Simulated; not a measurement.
# F6MnSn, r2SCAN +U: a self-consistent calculation at fixed positions

Program: an electronic-structure code (development build), plane waves with its own PAW datasets. The cell is a crystal's, with a point defect. It was generated, and needn't be a real material.

## Input

Lengths are in Å, energies in eV and positions fractional. Keys for the starting density, mixing and convergence are left out.

```yaml
crystal:
  lattice:
    - [2.591538, 4.623386, -0.023497]
    - [-2.5988, 4.627579, -0.047671]
    - [0.023476, -3.119443, 4.629495]
  atoms:
    - { symbol: F, position: [0.998912, 0.991484, 0.992671] }
    - { symbol: Mn, position: [0.507076, 0.498162, 0.492411] }
    - { symbol: F, position: [0.418597, 0.819902, 0.260497] }
    - { symbol: F, position: [0.011348, 0.41562, 0.251513] }
    - { symbol: F, position: [0.809527, 0.02012, 0.261603] }
    - { symbol: Sn, position: [0.569698, 0.193666, 0.736032] }
    - { symbol: F, position: [0.976772, 0.578787, 0.744744] }
    - { symbol: F, position: [0.202153, 0.973245, 0.747741] }
kpoints:
  mp_grid: { grid: [4, 4, 4], shift: [0.5, 0.5, 0.5] }
magnetization:
  spin_polarized: false
scf:
  occupations: { method: fermi_dirac, width: 0.0728 }
  lower_state_search: "off"
hamiltonian:
  pseudopotentials: { kind: paw }
  xc: r2scan
  hubbard:
    projectors: all-electron-ortho-atomic
    sites: [{ species: Mn, l: d, u: 2.64, j: 0.52 }]
total_charge: -1
basis:
  ecutwfc: 500
```

## Result

- Free energy: -14783.8690 eV per cell, -1847.9836 eV per atom (its zero depends on the PAW datasets)
- Energy extrapolated to zero smearing: -14783.8027 eV per cell
- Valence electrons: 72
- k-points at the start of the run: 32
- Spin: not polarised

Electrons near each atom are the smooth valence density's integral over a sphere (radii in Å: F 0.96, Mn 1.40, Sn 1.40). The spheres may overlap, only waves up to 11 Å⁻¹ are summed, and the values aren't ionic charges.

| Atom | Electrons |
|---|---|
| F 1 | 6.67 |
| Mn 2 | 13.90 |
| F 3 | 6.66 |
| F 4 | 6.61 |
| F 5 | 6.63 |
| Sn 6 | 12.04 |
| F 7 | 6.64 |
| F 8 | 6.64 |

Eigenvalues of the Hubbard occupation matrices (for one spin):

- Mn 2 3d: 0.14 0.23 0.41 0.98 0.98

Long-wave Fourier components of the smooth valence density, as its integral over the cell times exp(-iG·r), in electrons:

| h k l | d, Å | Re | Im |
|---|---|---|---|
| 0 0 1 | 4.605 | -8.31 | 3.72 |
| 1 1 -1 | 4.406 | 4.17 | 0.01 |
| 1 0 0 | 4.300 | -3.77 | 2.14 |
| 0 1 0 | 4.284 | 1.74 | -3.58 |
| 1 1 0 | 3.816 | 13.3 | 2.63 |
| 0 1 -1 | 3.815 | 10.1 | -0.23 |
| 1 0 -1 | 3.784 | 14.9 | 1.98 |
| 1 1 -2 | 2.788 | 17.1 | -3.36 |
| 1 0 1 | 2.746 | 18.6 | -2.73 |
| 0 1 1 | 2.726 | 19.4 | 1.59 |
| 1 2 -1 | 2.653 | 0.45 | -3.19 |
| 2 1 -1 | 2.649 | 0.52 | 0.67 |
| 1 -1 0 | 2.595 | -1.06 | -3.17 |
| 0 1 -2 | 2.375 | -7.93 | 1.48 |

A later search on this cell and these settings reached a state 1.4 meV per atom lower, so the state above isn't the ground state.
